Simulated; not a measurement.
# Co9Ta3, a composed functional: a self-consistent calculation at fixed positions

Program: an electronic-structure code (development build), plane waves with its own PAW datasets. The cell is a slab in vacuum. It was generated, and needn't be a real material.

## Input

Lengths are in Å, energies in eV and positions fractional. Keys for the starting density, mixing and convergence are left out.

```yaml
crystal:
  lattice:
    - [3.586932, 0.0, 0.0]
    - [0.045147, -3.63989, 0.0]
    - [0.0, 0.0, 26.30757218]
  atoms:
    - { symbol: Co, position: [0.464065, 0.986056, 0.39564428] }
    - { symbol: Co, position: [0.535916, 0.001393, 0.52328209] }
    - { symbol: Co, position: [0.568637, 0.018451, 0.66702137] }
    - { symbol: Co, position: [0.07992, 0.494569, 0.39408094] }
    - { symbol: Co, position: [0.978753, 0.505334, 0.51902121] }
    - { symbol: Co, position: [0.963625, 0.519666, 0.67689911] }
    - { symbol: Co, position: [0.47505, 0.50705, 0.32310089] }
    - { symbol: Co, position: [0.513411, 0.496, 0.46197917] }
    - { symbol: Co, position: [0.542984, 0.460421, 0.60185454] }
    - { symbol: Ta, position: [0.946476, 0.020419, 0.32826999] }
    - { symbol: Ta, position: [0.066964, 0.965762, 0.46422642] }
    - { symbol: Ta, position: [0.064564, 0.016186, 0.59983667] }
kpoints:
  mp_grid: { grid: [5, 5, 1], shift: [0.0, 0.0, 0.0] }
magnetization:
  spin_polarized: false
scf:
  occupations: { method: fermi_dirac }
  lower_state_search: "off"
hamiltonian:
  pseudopotentials: { kind: paw }
  xc:
    exchange: { pbe: { weight: 1.0, kappa: 1.055, mu: 0.1725 } }
    correlation: pbe
efield:
  axis: 3
  dipole_correction: true
basis:
  ecutwfc: 420
```

## Result

- Free energy: -75585.9693 eV per cell, -6298.8308 eV per atom (its zero depends on the PAW datasets)
- Energy extrapolated to zero smearing: -75585.6666 eV per cell
- Valence electrons: 192
- k-points at the start of the run: 13
- Spin: not polarised

Electrons near each atom are the smooth valence density's integral over a sphere (radii in Å: Co 1.39, Ta 1.40). The spheres may overlap, only waves up to 11 Å⁻¹ are summed, and the values aren't ionic charges.

| Atom | Electrons |
|---|---|
| Co 1 | 17.41 |
| Co 2 | 17.36 |
| Co 3 | 16.82 |
| Co 4 | 17.31 |
| Co 5 | 17.44 |
| Co 6 | 16.52 |
| Co 7 | 16.91 |
| Co 8 | 17.55 |
| Co 9 | 17.10 |
| Ta 10 | 11.33 |
| Ta 11 | 12.03 |
| Ta 12 | 11.38 |

Long-wave Fourier components of the smooth valence density, as its integral over the cell times exp(-iG·r), in electrons:

| h k l | d, Å | Re | Im |
|---|---|---|---|
| 0 0 1 | 26.308 | -143 | -2.16 |
| 0 0 2 | 13.154 | 39.6 | 4.79 |
| 0 0 3 | 8.769 | 30.7 | -7.76 |
| 0 0 4 | 6.577 | -27.1 | 9.12 |
| 0 0 5 | 5.261 | -15.3 | -5.80 |
| 0 0 6 | 4.385 | 36.7 | -2.47 |
| 0 0 7 | 3.758 | -18.6 | 10.8 |
| 0 1 0 | 3.640 | -17.2 | -2.08 |
| 0 1 1 | 3.606 | 14.4 | 5.17 |
| 0 1 -1 | 3.606 | 8.90 | -2.42 |
| 1 0 0 | 3.587 | -18.8 | 2.89 |
| 1 0 1 | 3.554 | -0.17 | 5.06 |
| 1 0 -1 | 3.554 | 29.4 | -5.22 |
| 0 1 2 | 3.508 | -5.97 | -3.34 |

This state isn't known to be the ground state.
